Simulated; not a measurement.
# NiSnTh, PBE: a self-consistent calculation at fixed positions

Program: an electronic-structure code (development build), plane waves with its own PAW datasets. The cell is strained, with displaced atoms. It was generated, and needn't be a real material.

## Input

Lengths are in Å, energies in eV and positions fractional. Keys for the starting density, mixing and convergence are left out.

```yaml
crystal:
  lattice:
    - [0.030473, 3.176275, 3.176476]
    - [3.369719, -0.060257, 3.267206]
    - [3.340176, 3.237462, -0.030714]
  atoms:
    - { symbol: Ni, position: [0.990385, 0.01801, 0.996348] }
    - { symbol: Sn, position: [0.246926, 0.231999, 0.286926] }
    - { symbol: Th, position: [0.757742, 0.769393, 0.757669] }
kpoints:
  mp_grid: { grid: [5, 5, 5], shift: [0.0, 0.5, 0.5] }
magnetization:
  spin_polarized: false
scf:
  occupations: { method: cold, width: 0.0229 }
  lower_state_search: "off"
hamiltonian:
  pseudopotentials: { kind: paw }
  xc: pbe
basis:
  ecutwfc: 420
```

## Result

- Free energy: -25099.4765 eV per cell, -8366.4922 eV per atom (its zero depends on the PAW datasets)
- Energy extrapolated to zero smearing: -25099.4765 eV per cell
- Valence electrons: 44
- k-points at the start of the run: 63
- Spin: not polarised

Electrons near each atom are the smooth valence density's integral over a sphere (radii in Å: Ni 1.38, Sn 1.40, Th 1.40). The spheres may overlap, only waves up to 11 Å⁻¹ are summed, and the values aren't ionic charges.

| Atom | Electrons |
|---|---|
| Ni 1 | 17.79 |
| Sn 2 | 12.44 |
| Th 3 | 8.61 |

Long-wave Fourier components of the smooth valence density, as its integral over the cell times exp(-iG·r), in electrons:

| h k l | d, Å | Re | Im |
|---|---|---|---|
| 0 1 0 | 3.846 | 16.9 | -5.75 |
| 0 0 1 | 3.801 | 13.1 | -3.49 |
| 1 1 1 | 3.750 | 14.7 | 3.77 |
| 1 0 0 | 3.705 | 15.4 | -3.22 |
| 0 1 1 | 3.339 | 0.81 | 0.58 |
| 1 0 1 | 3.235 | 1.21 | 3.44 |
| 1 1 0 | 3.235 | 1.18 | -1.14 |
| 1 2 1 | 2.345 | 19.8 | -2.24 |
| 0 1 -1 | 2.332 | 19.5 | 0.38 |
| 1 1 2 | 2.325 | 19.5 | -2.61 |
| 1 -1 0 | 2.323 | 19.7 | 1.57 |
| 1 0 -1 | 2.303 | 19.5 | 1.96 |
| 2 1 1 | 2.246 | 19.0 | -0.57 |
| 0 2 1 | 2.019 | 9.91 | 2.11 |

This state isn't known to be the ground state.
